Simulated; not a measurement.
# Nd2Cr2O8, r2SCAN: a self-consistent calculation at fixed positions

Program: an electronic-structure code (development build), plane waves with its own PAW datasets. The cell is a known structure type with other elements put in, at an estimated volume. It was generated, and needn't be a real material.

## Input

Lengths are in Å, energies in eV and positions fractional. Keys for the starting density, mixing and convergence are left out.

```yaml
crystal:
  lattice:
    - [-3.680598, 3.680598, 3.228683]
    - [3.680598, -3.680598, 3.228683]
    - [3.680598, 3.680598, -3.228683]
  atoms:
    - { symbol: Nd, position: [0.0, 0.0, 0.0] }
    - { symbol: Nd, position: [0.75, 0.25, 0.5] }
    - { symbol: Cr, position: [0.5, 0.5, 0.0] }
    - { symbol: Cr, position: [0.25, 0.75, 0.5] }
    - { symbol: O, position: [0.54, 0.35, 0.19] }
    - { symbol: O, position: [0.1, 0.41, 0.31] }
    - { symbol: O, position: [0.16, 0.35, 0.81] }
    - { symbol: O, position: [0.1, 0.79, 0.69] }
    - { symbol: O, position: [0.21, 0.9, 0.31] }
    - { symbol: O, position: [0.65, 0.46, 0.81] }
    - { symbol: O, position: [0.59, 0.9, 0.69] }
    - { symbol: O, position: [0.65, 0.84, 0.19] }
kpoints:
  mp_grid: { grid: [4, 4, 4], shift: [0.5, 0.5, 0.5] }
magnetization:
  spin_polarized: false
scf:
  occupations: { method: fermi_dirac }
  lower_state_search: standard
hamiltonian:
  pseudopotentials: { kind: paw }
  xc: r2scan
basis:
  ecutwfc: 500
```

## Result

- Free energy: -26010.5676 eV per cell, -2167.5473 eV per atom (its zero depends on the PAW datasets)
- Energy extrapolated to zero smearing: -26010.1828 eV per cell
- Valence electrons: 104
- k-points at the start of the run: 32 (the crystal's symmetry wasn't imposed)
- Spin: not polarised

Electrons near each atom are the smooth valence density's integral over a sphere (radii in Å: Nd 1.40, Cr 1.40, O 0.95). The spheres may overlap, only waves up to 11 Å⁻¹ are summed, and the values aren't ionic charges.

| Atom | Electrons |
|---|---|
| Nd 1 | 11.42 |
| Nd 2 | 11.42 |
| Cr 3 | 16.04 |
| Cr 4 | 16.04 |
| O 5 | 5.72 |
| O 6 | 5.72 |
| O 7 | 5.72 |
| O 8 | 5.72 |
| O 9 | 5.72 |
| O 10 | 5.72 |
| O 11 | 5.72 |
| O 12 | 5.72 |

Long-wave Fourier components of the smooth valence density, as its integral over the cell times exp(-iG·r), in electrons:

| h k l | d, Å | Re | Im |
|---|---|---|---|
| 0 1 0 | 4.854 | -4.79 | 4.79 |
| 0 1 -1 | 4.854 | -4.78 | -4.79 |
| 1 0 0 | 4.854 | -4.79 | -4.78 |
| 1 0 -1 | 4.854 | -4.79 | 4.79 |
| 1 -1 1 | 3.681 | 42.0 | 0.01 |
| 1 -1 -1 | 3.681 | 42.0 | 0.00 |
| 2 -1 0 | 2.933 | -8.65 | 8.65 |
| 2 -1 -1 | 2.933 | -8.65 | -8.65 |
| 0 1 1 | 2.933 | -8.65 | -8.65 |
| 0 1 -2 | 2.933 | -8.65 | 8.65 |
| 1 0 1 | 2.933 | -8.65 | 8.65 |
| 1 0 -2 | 2.933 | -8.65 | -8.65 |
| 1 -2 0 | 2.933 | -8.65 | 8.65 |
| 1 -2 1 | 2.933 | -8.65 | -8.65 |

This state isn't known to be the ground state.
